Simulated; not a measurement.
# O8B4As4, a composed functional: a self-consistent calculation at fixed positions

Program: an electronic-structure code (development build), plane waves with its own PAW datasets. The cell is a known structure type with other elements put in, then strained and with its atoms displaced. It was generated, and needn't be a real material.

## Input

Lengths are in Å, energies in eV and positions fractional. Keys for the starting density, mixing and convergence are left out.

```yaml
crystal:
  lattice:
    - [6.441377, -0.041197, -0.008827]
    - [-0.030682, 4.78402, 0.000132]
    - [-3.029479, 0.019496, 6.437192]
  atoms:
    - { symbol: O, position: [0.079194, 0.342119, 0.262445] }
    - { symbol: O, position: [0.911538, 0.853391, 0.242157] }
    - { symbol: O, position: [0.910027, 0.642401, 0.733291] }
    - { symbol: O, position: [0.095464, 0.15687, 0.776608] }
    - { symbol: B, position: [0.125358, 0.682703, 0.263997] }
    - { symbol: B, position: [0.874882, 0.167935, 0.237652] }
    - { symbol: B, position: [0.87394, 0.322882, 0.721193] }
    - { symbol: B, position: [0.121828, 0.830526, 0.7663] }
    - { symbol: O, position: [0.347001, 0.795669, 0.316947] }
    - { symbol: O, position: [0.646038, 0.244755, 0.187697] }
    - { symbol: O, position: [0.638133, 0.218148, 0.67131] }
    - { symbol: O, position: [0.365369, 0.736944, 0.809192] }
    - { symbol: As, position: [0.429692, 0.192564, 0.35438] }
    - { symbol: As, position: [0.584675, 0.716442, 0.168078] }
    - { symbol: As, position: [0.556731, 0.792713, 0.650472] }
    - { symbol: As, position: [0.429829, 0.281335, 0.837905] }
kpoints:
  mp_grid: { grid: [3, 4, 3], shift: [0.0, 0.5, 0.0] }
magnetization:
  spin_polarized: false
scf:
  occupations: { method: gaussian, width: 0.0122 }
  lower_state_search: "off"
hamiltonian:
  pseudopotentials: { kind: paw }
  xc:
    exchange: { pbe: { weight: 1.0, kappa: 0.795, mu: 0.2484 } }
    correlation: pbe
basis:
  ecutwfc: 420
```

## Result

- Free energy: -24650.7470 eV per cell, -1540.6717 eV per atom (its zero depends on the PAW datasets)
- Energy extrapolated to zero smearing: -24650.7465 eV per cell
- Valence electrons: 120
- k-points at the start of the run: 18
- Spin: not polarised

Electrons near each atom are the smooth valence density's integral over a sphere (radii in Å: O 0.95, B 1.15, As 1.40). The spheres may overlap, only waves up to 11 Å⁻¹ are summed, and the values aren't ionic charges.

| Atom | Electrons |
|---|---|
| O 1 | 5.77 |
| O 2 | 5.83 |
| O 3 | 5.78 |
| O 4 | 5.79 |
| B 5 | 3.73 |
| B 6 | 4.19 |
| B 7 | 3.78 |
| B 8 | 3.49 |
| O 9 | 5.86 |
| O 10 | 5.79 |
| O 11 | 5.80 |
| O 12 | 5.72 |
| As 13 | 14.12 |
| As 14 | 13.89 |
| As 15 | 14.09 |
| As 16 | 13.91 |

Long-wave Fourier components of the smooth valence density, as its integral over the cell times exp(-iG·r), in electrons:

| h k l | d, Å | Re | Im |
|---|---|---|---|
| 0 0 1 | 6.433 | -3.19 | -0.28 |
| 1 0 0 | 5.824 | -36.1 | 0.17 |
| 1 0 -1 | 5.694 | 0.11 | 2.21 |
| 0 1 0 | 4.784 | 5.03 | -0.26 |
| 0 1 1 | 3.839 | -4.87 | -2.67 |
| 0 1 -1 | 3.839 | -7.60 | 1.78 |
| 1 -1 0 | 3.718 | 4.36 | -0.82 |
| 1 -1 -1 | 3.683 | 5.89 | 0.62 |
| 1 1 0 | 3.676 | -11.6 | -1.65 |
| 1 1 -1 | 3.642 | 5.19 | -0.39 |
| 1 0 1 | 3.617 | 5.05 | -1.13 |
| 1 0 -2 | 3.523 | -27.9 | -0.90 |
| 2 0 -1 | 3.219 | 0.76 | -4.51 |
| 0 0 2 | 3.216 | -50.9 | 0.62 |

This state isn't known to be the ground state.
